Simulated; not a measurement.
# S2O4, PBEsol: a self-consistent calculation at fixed positions

Program: an electronic-structure code (development build), plane waves with its own PAW datasets. The cell is a known structure type with other elements put in, then strained and with its atoms displaced. It was generated, and needn't be a real material.

## Input

Lengths are in Å, energies in eV and positions fractional. Keys for the starting density, mixing and convergence are left out.

```yaml
crystal:
  lattice:
    - [4.904308, 0.145167, -0.027657]
    - [-2.326435, 4.039633, -0.021636]
    - [-0.036129, -0.053495, 6.042857]
  atoms:
    - { symbol: S, position: [0.34902, 0.693808, 0.242582] }
    - { symbol: S, position: [0.700685, 0.298421, 0.743402] }
    - { symbol: O, position: [0.031219, 0.99026, 0.99932] }
    - { symbol: O, position: [0.000827, 0.039684, 0.504972] }
    - { symbol: O, position: [0.608469, 0.292343, 0.246639] }
    - { symbol: O, position: [0.305065, 0.668052, 0.732837] }
kpoints:
  mp_grid: { grid: [4, 5, 3], shift: [0.0, 0.0, 0.5] }
magnetization:
  spin_polarized: false
scf:
  occupations: { method: gaussian, width: 0.0173 }
  lower_state_search: "off"
hamiltonian:
  pseudopotentials: { kind: paw }
  xc: pbesol
basis:
  ecutwfc: 420
```

## Result

- Free energy: -3987.3370 eV per cell, -664.5562 eV per atom (its zero depends on the PAW datasets)
- Energy extrapolated to zero smearing: -3987.3359 eV per cell
- Valence electrons: 36
- k-points at the start of the run: 31
- Spin: not polarised

Electrons near each atom are the smooth valence density's integral over a sphere (radii in Å: S 1.32, O 0.95). The spheres may overlap, only waves up to 11 Å⁻¹ are summed, and the values aren't ionic charges.

| Atom | Electrons |
|---|---|
| S 1 | 4.40 |
| S 2 | 4.39 |
| O 3 | 5.06 |
| O 4 | 5.06 |
| O 5 | 5.09 |
| O 6 | 5.08 |

Long-wave Fourier components of the smooth valence density, as its integral over the cell times exp(-iG·r), in electrons:

| h k l | d, Å | Re | Im |
|---|---|---|---|
| 0 0 1 | 6.042 | -0.46 | 0.17 |
| 1 0 0 | 4.322 | 1.15 | -2.07 |
| 0 1 0 | 4.106 | 3.80 | -1.45 |
| 1 -1 0 | 4.099 | -0.41 | 0.05 |
| 1 0 -1 | 3.546 | -2.16 | -3.63 |
| 1 0 1 | 3.485 | 2.16 | 2.44 |
| 0 1 -1 | 3.423 | 3.40 | 1.88 |
| 1 -1 -1 | 3.393 | 4.04 | -0.89 |
| 1 -1 1 | 3.391 | -3.46 | -4.22 |
| 0 1 1 | 3.370 | -2.73 | 0.38 |
| 0 0 2 | 3.021 | -4.46 | -1.74 |
| 1 0 -2 | 2.498 | 13.2 | -0.20 |
| 1 0 2 | 2.455 | 11.7 | 0.41 |
| 0 1 -2 | 2.453 | 10.1 | -0.57 |

This state isn't known to be the ground state.
